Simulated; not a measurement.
# GeMg2, r2SCAN: a self-consistent calculation at fixed positions

Program: an electronic-structure code (development build), plane waves with its own PAW datasets. The cell is a known structure type with other elements put in, then strained and with its atoms displaced. It was generated, and needn't be a real material.

## Input

Lengths are in Å, energies in eV and positions fractional. Keys for the starting density, mixing and convergence are left out.

```yaml
crystal:
  lattice:
    - [0.065561, 3.250307, 3.272368]
    - [3.160281, -0.007593, 3.345522]
    - [3.12594, 3.289119, 0.026749]
  atoms:
    - { symbol: Ge, position: [0.034588, 0.988163, 0.929022] }
    - { symbol: Mg, position: [0.292957, 0.212678, 0.288225] }
    - { symbol: Mg, position: [0.78394, 0.721599, 0.704165] }
kpoints:
  mp_grid: { grid: [5, 5, 5], shift: [0.5, 0.5, 0.5] }
magnetization:
  spin_polarized: false
scf:
  occupations: { method: gaussian, width: 0.0198 }
  lower_state_search: "off"
hamiltonian:
  pseudopotentials: { kind: paw }
  xc: r2scan
basis:
  ecutwfc: 500
```

## Result

- Free energy: -8156.2498 eV per cell, -2718.7499 eV per atom (its zero depends on the PAW datasets)
- Energy extrapolated to zero smearing: -8156.2498 eV per cell
- Valence electrons: 34
- k-points at the start of the run: 63
- Spin: not polarised

Electrons near each atom are the smooth valence density's integral over a sphere (radii in Å: Ge 1.40, Mg 1.40). The spheres may overlap, only waves up to 11 Å⁻¹ are summed, and the values aren't ionic charges.

| Atom | Electrons |
|---|---|
| Ge 1 | 13.12 |
| Mg 2 | 8.96 |
| Mg 3 | 8.88 |

Long-wave Fourier components of the smooth valence density, as the integral over the cell of the density times exp(-iG·r), in electrons:

| h k l | d, Å | Re | Im |
|---|---|---|---|
| 0 1 0 | 3.765 | 11.4 | 0.90 |
| 1 1 1 | 3.756 | 14.5 | 3.24 |
| 0 0 1 | 3.711 | 5.83 | 4.68 |
| 1 0 0 | 3.653 | 10.2 | -2.23 |
| 1 1 0 | 3.294 | -4.47 | -0.97 |
| 1 0 1 | 3.273 | -3.69 | 5.39 |
| 0 1 1 | 3.109 | -4.95 | 1.77 |
| 0 1 -1 | 2.339 | 19.4 | -0.77 |
| 2 1 1 | 2.305 | 19.6 | -2.32 |
| 1 2 1 | 2.297 | 19.4 | 5.31 |
| 1 1 2 | 2.266 | 16.5 | 5.54 |
| 1 -1 0 | 2.243 | 18.6 | -7.59 |
| 1 0 -1 | 2.227 | 17.6 | -7.92 |
| 1 2 0 | 1.998 | 6.82 | -0.55 |

This state isn't known to be the ground state.
